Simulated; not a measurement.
# Pt3Zr3Sn3, a composed functional: a self-consistent calculation at fixed positions

Program: an electronic-structure code (development build), plane waves with its own PAW datasets. The cell is a known structure type with other elements put in, at an estimated volume. It was generated, and needn't be a real material.

## Input

Lengths are in Å, energies in eV and positions fractional. Keys for the starting density, mixing and convergence are left out.

```yaml
crystal:
  lattice:
    - [7.137068, 0.0, 0.0]
    - [-3.568534, 6.180886, 0.0]
    - [0.0, 0.0, 3.815801]
  atoms:
    - { symbol: Pt, position: [0.3333, 0.6667, 0.0] }
    - { symbol: Pt, position: [0.6667, 0.3333, 0.0] }
    - { symbol: Zr, position: [0.605, 0.0, 0.5] }
    - { symbol: Zr, position: [0.395, 0.395, 0.5] }
    - { symbol: Zr, position: [0.0, 0.605, 0.5] }
    - { symbol: Pt, position: [0.0, 0.0, 0.5] }
    - { symbol: Sn, position: [0.265, 0.0, 0.0] }
    - { symbol: Sn, position: [0.735, 0.735, 0.0] }
    - { symbol: Sn, position: [0.0, 0.265, 0.0] }
kpoints:
  mp_grid: { grid: [2, 2, 3], shift: [0, 0, 0] }
magnetization:
  spin_polarized: false
scf:
  occupations: { method: methfessel_paxton, width: 0.0163 }
hamiltonian:
  pseudopotentials: { kind: paw }
  xc: { exchange: pbesol, correlation: pbesol, exx: { coeff: 0.364 } }
basis:
  ecutwfc: 420
```

## Result

The hybrid ran on the mesh above. Its free energy and density were then corrected to a 3×3×5 mesh, by adding the change that a PBEsol run showed between the two meshes.

- Free energy: -67745.8229 eV per cell, -7527.3137 eV per atom (its zero depends on the PAW datasets)
- Valence electrons: 132
- k-points at the start of the run: 6
- Spin: not polarised

Electrons near each atom are the smooth valence density's integral over a sphere (radii in Å: Pt 1.40, Zr 1.40, Sn 1.40). The spheres may overlap, only waves up to 11 Å⁻¹ are summed, and the values aren't ionic charges.

| Atom | Electrons |
|---|---|
| Pt 1 | 17.32 |
| Pt 2 | 17.32 |
| Zr 3 | 9.91 |
| Zr 4 | 9.91 |
| Zr 5 | 9.91 |
| Pt 6 | 17.45 |
| Sn 7 | 12.59 |
| Sn 8 | 12.59 |
| Sn 9 | 12.59 |

Long-wave Fourier components of the smooth valence density, as the integral over the cell of the density times exp(-iG·r), in electrons:

| h k l | d, Å | Re | Im |
|---|---|---|---|
| 0 1 0 | 6.181 | 3.96 | 0.00 |
| 1 0 0 | 6.181 | 3.96 | 0.00 |
| 1 -1 0 | 6.181 | 3.94 | 0.00 |
| 0 0 1 | 3.816 | 20.0 | 0.00 |
| 1 1 0 | 3.568 | 17.6 | -4.97 |
| 1 -2 0 | 3.568 | 17.6 | -4.97 |
| 2 -1 0 | 3.568 | 17.6 | 4.97 |
| 0 1 1 | 3.247 | -12.6 | 0.00 |
| 0 1 -1 | 3.247 | -12.6 | 0.00 |
| 1 0 1 | 3.247 | -12.6 | 0.00 |
| 1 0 -1 | 3.247 | -12.6 | 0.00 |
| 1 -1 1 | 3.247 | -12.6 | 0.00 |
| 1 -1 -1 | 3.247 | -12.6 | 0.00 |
| 0 2 0 | 3.090 | 0.78 | 0.00 |

This state isn't known to be the ground state.
